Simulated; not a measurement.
# I2CH2, r2SCANh: a self-consistent calculation at fixed positions

Program: an electronic-structure code (development build), plane waves with its own PAW datasets. The cell is strained, with displaced atoms. It was generated, and needn't be a real material.

## Input

Lengths are in Å, energies in eV and positions fractional. Keys for the starting density, mixing and convergence are left out.

```yaml
crystal:
  lattice:
    - [-3.805126, -0.002363, 2.454955]
    - [3.73504, 0.032211, 2.346614]
    - [-0.0044, 6.587479, 2.441679]
  atoms:
    - { symbol: I, position: [0.108079, 0.120125, 0.275179] }
    - { symbol: I, position: [0.376704, 0.388011, 0.734448] }
    - { symbol: C, position: [0.992672, 0.985242, 0.007354] }
    - { symbol: H, position: [0.750739, 0.986771, 0.000132] }
    - { symbol: H, position: [0.986054, 0.763644, 0.001627] }
kpoints:
  mp_grid: { grid: [3, 3, 2], shift: [0, 0, 0] }
magnetization:
  spin_polarized: false
scf:
  occupations: { method: fermi_dirac }
hamiltonian:
  pseudopotentials: { kind: paw }
  xc: r2scanh
basis:
  ecutwfc: 500
```

## Result

The hybrid ran on the mesh above. Its free energy and density were then corrected to a 5×5×3 mesh, by adding the change that an r2SCAN run showed between the two meshes.

- Free energy: -15338.9920 eV per cell, -3067.7984 eV per atom (its zero depends on the PAW datasets)
- Valence electrons: 40
- k-points at the start of the run: 10
- Spin: not polarised

Electrons near each atom are the smooth valence density's integral over a sphere (radii in Å: I 1.40, C 1.06, H 0.66). The spheres may overlap, only waves up to 11 Å⁻¹ are summed, and the values aren't ionic charges.

| Atom | Electrons |
|---|---|
| I 1 | 15.10 |
| I 2 | 15.11 |
| C 3 | 4.23 |
| H 4 | 0.85 |
| H 5 | 1.04 |

Long-wave Fourier components of the smooth valence density, as its integral over the cell times exp(-iG·r), in electrons:

| h k l | d, Å | Re | Im |
|---|---|---|---|
| 0 0 1 | 6.572 | 1.44 | -0.05 |
| 1 0 1 | 3.923 | 3.87 | -15.2 |
| 1 0 0 | 3.910 | 4.34 | -15.2 |
| 0 1 1 | 3.840 | 2.70 | -14.8 |
| 0 1 0 | 3.807 | 3.13 | -14.9 |
| 1 -1 0 | 3.769 | 26.6 | 1.60 |
| 0 0 2 | 3.286 | -17.3 | 1.02 |
| 1 -1 -1 | 3.283 | 0.05 | -0.27 |
| 1 -1 1 | 3.256 | 0.11 | -0.32 |
| 1 0 2 | 3.003 | 3.11 | 17.4 |
| 1 0 -1 | 2.986 | 1.56 | 17.5 |
| 0 1 2 | 2.976 | 4.35 | 17.4 |
| 0 1 -1 | 2.930 | 2.73 | 17.4 |
| 1 -1 -2 | 2.489 | -14.1 | -2.12 |

This state isn't known to be the ground state.
